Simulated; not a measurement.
# Tl2Tb2, r2SCAN: a self-consistent calculation at fixed positions

Program: an electronic-structure code (development build), plane waves with its own PAW datasets. The cell matches entry 1527558 of the Crystallography Open Database, at 0.990 times its volume per atom.

## Input

Lengths are in Å, energies in eV and positions fractional. Keys for the starting density, mixing and convergence are left out.

```yaml
crystal:
  lattice:
    - [3.74776499, 3.74776499, 0.0]
    - [0.0, 3.74776499, 3.74776499]
    - [3.74776499, 0.0, 3.74776499]
  atoms:
    - { symbol: Tl, position: [0.25, 0.25, 0.25], spin: 0.0 }
    - { symbol: Tl, position: [0.75, 0.75, 0.75], spin: 0.0 }
    - { symbol: Tb, position: [0.0, 0.0, 0.0], spin: 6.0 }
    - { symbol: Tb, position: [0.5, 0.5, 0.5], spin: 6.0 }
kpoints:
  mp_grid: { grid: [4, 4, 4], shift: [0.0, 0.0, 0.0] }
magnetization:
  spin_polarized: true
scf:
  occupations: { method: fermi_dirac }
hamiltonian:
  pseudopotentials: { kind: paw }
  xc: r2scan
basis:
  ecutwfc: 500
```

## Result

- Free energy: -42832.8853 eV per cell, -10708.2213 eV per atom (its zero depends on the PAW datasets)
- Energy extrapolated to zero smearing: -42832.8046 eV per cell
- Valence electrons: 64
- k-points at the start of the run: 36 (the crystal's symmetry wasn't imposed)
- Spin: collinear
- Total spin moment of the cell: about 12.8 μB

Electrons near each atom are the smooth valence density's integral over a sphere (radii in Å: Tl 1.40, Tb 1.40). The spheres may overlap, only waves up to 11 Å⁻¹ are summed, and the values aren't ionic charges. The spin moments are the program's own, from other spheres that don't overlap.

| Atom | Electrons | Spin moment, μB |
|---|---|---|
| Tl 1 | 11.46 | -0.01 |
| Tl 2 | 11.46 | -0.01 |
| Tb 3 | 16.71 | 6.18 |
| Tb 4 | 16.71 | 6.18 |

Long-wave Fourier components of the smooth valence density, as its integral over the cell times exp(-iG·r), in electrons:

| h k l | d, Å | Re | Im |
|---|---|---|---|
| 0 1 1 | 3.748 | 9.57 | 0.00 |
| 1 0 1 | 3.748 | 9.57 | 0.00 |
| 1 1 0 | 3.748 | 9.57 | 0.00 |
| 1 2 1 | 2.650 | 32.5 | 0.00 |
| 2 1 1 | 2.650 | 32.5 | 0.00 |
| 0 1 -1 | 2.650 | 32.5 | 0.00 |
| 1 0 -1 | 2.650 | 32.5 | 0.00 |
| 1 1 2 | 2.650 | 32.5 | 0.00 |
| 1 -1 0 | 2.650 | 32.5 | 0.00 |
| 0 0 2 | 2.164 | 8.33 | 0.00 |
| 0 2 0 | 2.164 | 8.33 | 0.00 |
| 2 0 0 | 2.164 | 8.33 | 0.00 |
| 2 2 2 | 2.164 | 8.33 | 0.00 |
| 0 2 2 | 1.874 | 20.6 | 0.00 |

This state isn't known to be the ground state. An open f shell has many self-consistent states, and a run often ends in a higher one.
